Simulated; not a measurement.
# Ba2PdO3, r2SCAN: a self-consistent calculation at fixed positions

Program: an electronic-structure code (development build), plane waves with its own PAW datasets. The cell matches entry 1000071 of the Crystallography Open Database, at 0.997 times its volume per atom.

## Input

Lengths are in Å, energies in eV and positions fractional. Keys for the starting density, mixing and convergence are left out.

```yaml
crystal:
  lattice:
    - [-6.65985817, 2.03766189, 1.91590161]
    - [6.65985817, -2.03766189, 1.91590161]
    - [6.65985817, 2.03766189, -1.91590161]
  atoms:
    - { symbol: Ba, position: [0.0, 0.3539, 0.3539] }
    - { symbol: Ba, position: [0.0, 0.6461, 0.6461] }
    - { symbol: Pd, position: [0.0, 0.0, 0.0] }
    - { symbol: O, position: [0.5, 0.0, 0.5] }
    - { symbol: O, position: [0.0, 0.1519, 0.1519] }
    - { symbol: O, position: [0.0, 0.8481, 0.8481] }
kpoints:
  mp_grid: { grid: [6, 5, 5], shift: [0.0, 0.5, 0.5] }
magnetization:
  spin_polarized: false
scf:
  occupations: { method: fermi_dirac }
  lower_state_search: "off"
hamiltonian:
  pseudopotentials: { kind: paw }
  xc: r2scan
basis:
  ecutwfc: 500
```

## Result

- Free energy: -20625.7710 eV per cell, -3437.6285 eV per atom (its zero depends on the PAW datasets)
- Energy extrapolated to zero smearing: -20625.7662 eV per cell
- Valence electrons: 56
- k-points at the start of the run: 76
- Spin: not polarised

Electrons near each atom are the smooth valence density's integral over a sphere (radii in Å: Ba 1.40, Pd 1.40, O 0.95). The spheres may overlap, only waves up to 11 Å⁻¹ are summed, and the values aren't ionic charges.

| Atom | Electrons |
|---|---|
| Ba 1 | 7.42 |
| Ba 2 | 7.42 |
| Pd 3 | 17.60 |
| O 4 | 5.71 |
| O 5 | 5.65 |
| O 6 | 5.65 |

Long-wave Fourier components of the smooth valence density, as its integral over the cell times exp(-iG·r), in electrons:

| h k l | d, Å | Re | Im |
|---|---|---|---|
| 1 -1 -1 | 6.660 | 14.1 | 0.00 |
| 0 0 1 | 3.897 | 8.32 | 0.00 |
| 1 -1 0 | 3.897 | 8.32 | 0.00 |
| 1 0 -1 | 3.683 | 18.4 | 0.00 |
| 0 1 0 | 3.683 | 18.4 | 0.00 |
| 2 -2 -2 | 3.330 | 2.52 | 0.00 |
| 1 -1 -2 | 3.002 | 4.66 | 0.00 |
| 2 -2 -1 | 3.002 | 4.66 | 0.00 |
| 2 -1 -2 | 2.901 | 13.0 | 0.00 |
| 1 -2 -1 | 2.901 | 13.0 | 0.00 |
| 1 0 0 | 2.792 | 21.2 | 0.00 |
| 0 1 -1 | 2.792 | 21.2 | 0.00 |
| 1 0 -2 | 2.575 | 1.98 | 0.00 |
| 2 -1 -1 | 2.575 | 1.98 | 0.00 |

This state isn't known to be the ground state.
